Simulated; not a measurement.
# S4Ce4F4, PBE: a self-consistent calculation at fixed positions

Program: an electronic-structure code (development build), plane waves with its own PAW datasets. The cell is a slab in vacuum. It was generated, and needn't be a real material.

## Input

Lengths are in Å, energies in eV and positions fractional. Keys for the starting density, mixing and convergence are left out.

```yaml
crystal:
  lattice:
    - [4.092645, 0.0, 0.0]
    - [-0.008042, 4.115594, 0.0]
    - [0.0, 0.0, 29.30285768]
  atoms:
    - { symbol: S, position: [0.246224, 0.23083, 0.2900741] }
    - { symbol: S, position: [0.25418, 0.229378, 0.5389116] }
    - { symbol: S, position: [0.740286, 0.746622, 0.45656473] }
    - { symbol: S, position: [0.748508, 0.745483, 0.7099259] }
    - { symbol: Ce, position: [0.24397, 0.283277, 0.4336797] }
    - { symbol: Ce, position: [0.226441, 0.248402, 0.67497158] }
    - { symbol: Ce, position: [0.75474, 0.743213, 0.32331454] }
    - { symbol: Ce, position: [0.745166, 0.760033, 0.56326399] }
    - { symbol: F, position: [0.772895, 0.244471, 0.37954398] }
    - { symbol: F, position: [0.739638, 0.28132, 0.62196699] }
    - { symbol: F, position: [0.238932, 0.771673, 0.37376843] }
    - { symbol: F, position: [0.244112, 0.749411, 0.61644383] }
kpoints:
  mp_grid: { grid: [5, 5, 1], shift: [0.0, 0.5, 0.0] }
magnetization:
  spin_polarized: false
scf:
  occupations: { method: fermi_dirac }
  lower_state_search: "off"
hamiltonian:
  pseudopotentials: { kind: paw }
  xc: pbe
efield:
  axis: 3
  dipole_correction: true
basis:
  ecutwfc: 420
```

## Result

- Free energy: -33166.0958 eV per cell, -2763.8413 eV per atom (its zero depends on the PAW datasets)
- Energy extrapolated to zero smearing: -33165.4630 eV per cell
- Valence electrons: 100
- k-points at the start of the run: 13
- Spin: not polarised

Electrons near each atom are the smooth valence density's integral over a sphere (radii in Å: S 1.32, Ce 1.40, F 0.96). The spheres may overlap, only waves up to 11 Å⁻¹ are summed, and the values aren't ionic charges.

| Atom | Electrons |
|---|---|
| S 1 | 5.25 |
| S 2 | 5.35 |
| S 3 | 5.36 |
| S 4 | 5.24 |
| Ce 5 | 9.19 |
| Ce 6 | 9.14 |
| Ce 7 | 9.15 |
| Ce 8 | 9.18 |
| F 9 | 6.70 |
| F 10 | 6.69 |
| F 11 | 6.70 |
| F 12 | 6.69 |

Long-wave Fourier components of the smooth valence density, as the integral over the cell of the density times exp(-iG·r), in electrons:

| h k l | d, Å | Re | Im |
|---|---|---|---|
| 0 0 1 | 29.303 | -67.1 | -0.69 |
| 0 0 2 | 14.651 | 3.26 | 0.48 |
| 0 0 3 | 9.768 | 31.3 | 0.49 |
| 0 0 4 | 7.326 | -22.4 | -1.26 |
| 0 0 5 | 5.861 | 3.50 | 1.18 |
| 0 0 6 | 4.884 | -0.97 | -0.47 |
| 0 0 7 | 4.186 | 7.11 | -0.29 |
| 0 1 0 | 4.116 | -0.59 | 0.25 |
| 1 0 0 | 4.093 | 2.12 | 0.00 |
| 0 1 1 | 4.076 | 1.74 | -1.14 |
| 0 1 -1 | 4.076 | -0.47 | 0.83 |
| 1 0 1 | 4.053 | -0.68 | -0.56 |
| 1 0 -1 | 4.053 | -1.51 | 0.66 |
| 0 1 2 | 3.962 | -1.50 | 0.73 |

This state isn't known to be the ground state. Spin polarisation was switched off, and a magnetic state may lie much lower.
